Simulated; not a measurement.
# CrBe15O16, PBE +U: a self-consistent calculation at fixed positions

Program: an electronic-structure code (development build), plane waves with its own PAW datasets. The cell is a crystal's, with a point defect. It was generated, and needn't be a real material.

## Input

Lengths are in Å, energies in eV and positions fractional. Keys for the starting density, mixing and convergence are left out.

```yaml
crystal:
  lattice:
    - [5.3573457, 0.0, 0.0]
    - [-2.67867285, 4.63959747, 0.0]
    - [0.0, 0.0, 8.6521133]
  atoms:
    - { symbol: Cr, position: [0.166666667, 0.833333333, 0.0], spin: 3.0 }
    - { symbol: Be, position: [0.166666667, 0.833333333, 0.5] }
    - { symbol: Be, position: [0.166666667, 0.333333333, 0.0] }
    - { symbol: Be, position: [0.166666667, 0.333333333, 0.5] }
    - { symbol: Be, position: [0.666666667, 0.833333333, 0.0] }
    - { symbol: Be, position: [0.666666667, 0.833333333, 0.5] }
    - { symbol: Be, position: [0.666666667, 0.333333333, 0.0] }
    - { symbol: Be, position: [0.666666667, 0.333333333, 0.5] }
    - { symbol: Be, position: [0.333333333, 0.666666667, 0.25] }
    - { symbol: Be, position: [0.333333333, 0.666666667, 0.75] }
    - { symbol: Be, position: [0.333333333, 0.166666667, 0.25] }
    - { symbol: Be, position: [0.333333333, 0.166666667, 0.75] }
    - { symbol: Be, position: [0.833333333, 0.666666667, 0.25] }
    - { symbol: Be, position: [0.833333333, 0.666666667, 0.75] }
    - { symbol: Be, position: [0.833333333, 0.166666667, 0.25] }
    - { symbol: Be, position: [0.833333333, 0.166666667, 0.75] }
    - { symbol: O, position: [0.166666667, 0.833333333, 0.1895] }
    - { symbol: O, position: [0.166666667, 0.833333333, 0.6895] }
    - { symbol: O, position: [0.166666667, 0.333333333, 0.1895] }
    - { symbol: O, position: [0.166666667, 0.333333333, 0.6895] }
    - { symbol: O, position: [0.666666667, 0.833333333, 0.1895] }
    - { symbol: O, position: [0.666666667, 0.833333333, 0.6895] }
    - { symbol: O, position: [0.666666667, 0.333333333, 0.1895] }
    - { symbol: O, position: [0.666666667, 0.333333333, 0.6895] }
    - { symbol: O, position: [0.333333333, 0.666666667, 0.4395] }
    - { symbol: O, position: [0.333333333, 0.666666667, 0.9395] }
    - { symbol: O, position: [0.333333333, 0.166666667, 0.4395] }
    - { symbol: O, position: [0.333333333, 0.166666667, 0.9395] }
    - { symbol: O, position: [0.833333333, 0.666666667, 0.4395] }
    - { symbol: O, position: [0.833333333, 0.666666667, 0.9395] }
    - { symbol: O, position: [0.833333333, 0.166666667, 0.4395] }
    - { symbol: O, position: [0.833333333, 0.166666667, 0.9395] }
kpoints:
  mp_grid: { grid: [4, 4, 2], shift: [0.0, 0.0, 0.5] }
magnetization:
  spin_polarized: true
scf:
  occupations: { method: fermi_dirac }
hamiltonian:
  pseudopotentials: { kind: paw }
  xc: pbe
  hubbard:
    projectors: all-electron-ortho-atomic
    sites: [{ species: Cr, l: d, u_eff: 3.26 }]
basis:
  ecutwfc: 420
total_charge: 1
```

## Result

- Free energy: -13894.3555 eV per cell, -434.1986 eV per atom (its zero depends on the PAW datasets)
- Energy extrapolated to zero smearing: -13894.3526 eV per cell
- Valence electrons: 139
- k-points at the start of the run: 16 (the crystal's symmetry wasn't imposed)
- Spin: collinear
- Total spin moment of the cell: about 3.0 μB

Electrons near each atom are the smooth valence density's integral over a sphere (radii in Å: Cr 1.40, Be 1.31, O 0.95). The spheres may overlap, only waves up to 11 Å⁻¹ are summed, and the values aren't ionic charges. The spin moments are the program's own, from other spheres that don't overlap.

| Atom | Electrons | Spin moment, μB |
|---|---|---|
| Cr 1 | 17.45 | 1.86 |
| Be 2 | 4.59 | 0.00 |
| Be 3 | 4.63 | 0.01 |
| Be 4 | 4.59 | 0.00 |
| Be 5 | 4.62 | 0.01 |
| Be 6 | 4.60 | 0.00 |
| Be 7 | 4.63 | 0.01 |
| Be 8 | 4.59 | 0.00 |
| Be 9 | 4.60 | 0.00 |
| Be 10 | 4.62 | 0.00 |
| Be 11 | 4.61 | 0.01 |
| Be 12 | 4.62 | 0.00 |
| Be 13 | 4.60 | 0.00 |
| Be 14 | 4.62 | 0.00 |
| Be 15 | 4.60 | 0.00 |
| Be 16 | 4.61 | 0.00 |
| O 17 | 6.08 | 0.03 |
| O 18 | 5.95 | 0.00 |
| O 19 | 5.95 | 0.00 |
| O 20 | 5.95 | 0.00 |
| O 21 | 5.95 | 0.00 |
| O 22 | 5.95 | 0.00 |
| O 23 | 5.95 | 0.00 |
| O 24 | 5.95 | 0.00 |
| O 25 | 5.95 | 0.00 |
| O 26 | 6.09 | 0.04 |
| O 27 | 5.95 | 0.00 |
| O 28 | 6.11 | 0.05 |
| O 29 | 5.95 | 0.00 |
| O 30 | 6.09 | 0.04 |
| O 31 | 5.95 | 0.00 |
| O 32 | 5.95 | 0.00 |

Eigenvalues of the Hubbard occupation matrices (spin up; spin down):

- Cr 1 3d: 0.32 0.33 0.94 0.98 0.98; 0.14 0.14 0.24 0.26 0.27

Long-wave Fourier components of the smooth valence density, as its integral over the cell times exp(-iG·r), in electrons:

| h k l | d, Å | Re | Im |
|---|---|---|---|
| 0 0 1 | 8.652 | 11.3 | -0.01 |
| 1 0 0 | 4.640 | 5.17 | -8.86 |
| 1 -1 0 | 4.640 | -5.17 | -8.86 |
| 0 1 0 | 4.640 | 5.11 | 8.83 |
| 0 0 2 | 4.326 | 10.1 | -0.06 |
| 1 0 1 | 4.089 | 5.02 | -8.60 |
| 1 0 -1 | 4.089 | 5.00 | -8.61 |
| 1 -1 1 | 4.089 | -5.00 | -8.61 |
| 1 -1 -1 | 4.089 | -5.02 | -8.60 |
| 0 1 1 | 4.089 | 4.95 | 8.63 |
| 0 1 -1 | 4.089 | 4.96 | 8.56 |
| 1 0 2 | 3.164 | 4.59 | -7.86 |
| 1 0 -2 | 3.164 | 4.57 | -7.85 |
| 1 -1 2 | 3.164 | -4.57 | -7.85 |

This state isn't known to be the ground state.
